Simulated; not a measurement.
# Mn2P2Li2, ωPBEh: a self-consistent calculation at fixed positions

Program: an electronic-structure code (development build), plane waves with its own PAW datasets. The cell is strained, with displaced atoms. It was generated, and needn't be a real material.

## Input

Lengths are in Å, energies in eV and positions fractional. Keys for the starting density, mixing and convergence are left out.

```yaml
crystal:
  lattice:
    - [4.061079, -0.007023, -0.047037]
    - [-0.007023, 4.117728, 0.08094]
    - [-0.067796, 0.116661, 5.833906]
  atoms:
    - { symbol: Mn, position: [0.987664, 0.985245, 0.987279], spin: 4.5 }
    - { symbol: Mn, position: [0.489346, 0.506219, 0.009901], spin: 4.5 }
    - { symbol: P, position: [0.018992, 0.50673, 0.768579] }
    - { symbol: P, position: [0.491612, 0.001453, 0.240513] }
    - { symbol: Li, position: [0.982476, 0.002046, 0.522555] }
    - { symbol: Li, position: [0.512099, 0.465381, 0.488521] }
kpoints:
  mp_grid: { grid: [5, 5, 3], shift: [0, 0, 0] }
magnetization:
  spin_polarized: true
scf:
  occupations: { method: fermi_dirac }
hamiltonian:
  pseudopotentials: { kind: paw }
  xc: wpbeh
basis:
  ecutwfc: 420
```

## Result

- Free energy: -9724.9353 eV per cell, -1620.8226 eV per atom (its zero depends on the PAW datasets)
- Energy extrapolated to zero smearing: -9724.9353 eV per cell
- Valence electrons: 46
- k-points at the start of the run: 38
- Spin: collinear
- Total spin moment of the cell: about 0.0 μB

Electrons near each atom are the smooth valence density's integral over a sphere (radii in Å: Mn 1.40, P 1.39, Li 1.40). The spheres may overlap, only waves up to 11 Å⁻¹ are summed, and the values aren't ionic charges. The spin moments are the program's own, from other spheres that don't overlap.

| Atom | Electrons | Spin moment, μB |
|---|---|---|
| Mn 1 | 14.28 | -4.02 |
| Mn 2 | 14.31 | 3.98 |
| P 3 | 4.84 | 0.00 |
| P 4 | 4.76 | 0.00 |
| Li 5 | 2.86 | 0.01 |
| Li 6 | 2.84 | -0.01 |

Long-wave Fourier components of the smooth valence density, as its integral over the cell times exp(-iG·r), in electrons:

| h k l | d, Å | Re | Im |
|---|---|---|---|
| 0 0 1 | 5.829 | 22.3 | 0.38 |
| 0 1 0 | 4.115 | 0.01 | 1.21 |
| 1 0 0 | 4.060 | -0.03 | 0.01 |
| 0 1 1 | 3.426 | -0.45 | -0.88 |
| 1 0 -1 | 3.368 | 0.10 | -6.92 |
| 0 1 -1 | 3.301 | 0.00 | 4.39 |
| 1 0 1 | 3.296 | 0.15 | 6.11 |
| 0 0 2 | 2.915 | 20.3 | 0.31 |
| 1 -1 0 | 2.894 | 20.3 | 0.64 |
| 1 1 0 | 2.886 | 20.2 | 2.65 |
| 1 -1 -1 | 2.639 | 15.5 | 0.86 |
| 1 1 1 | 2.598 | 14.6 | 1.76 |
| 1 1 -1 | 2.575 | 15.3 | 1.17 |
| 1 -1 1 | 2.548 | 14.8 | 1.43 |

This state isn't known to be the ground state.
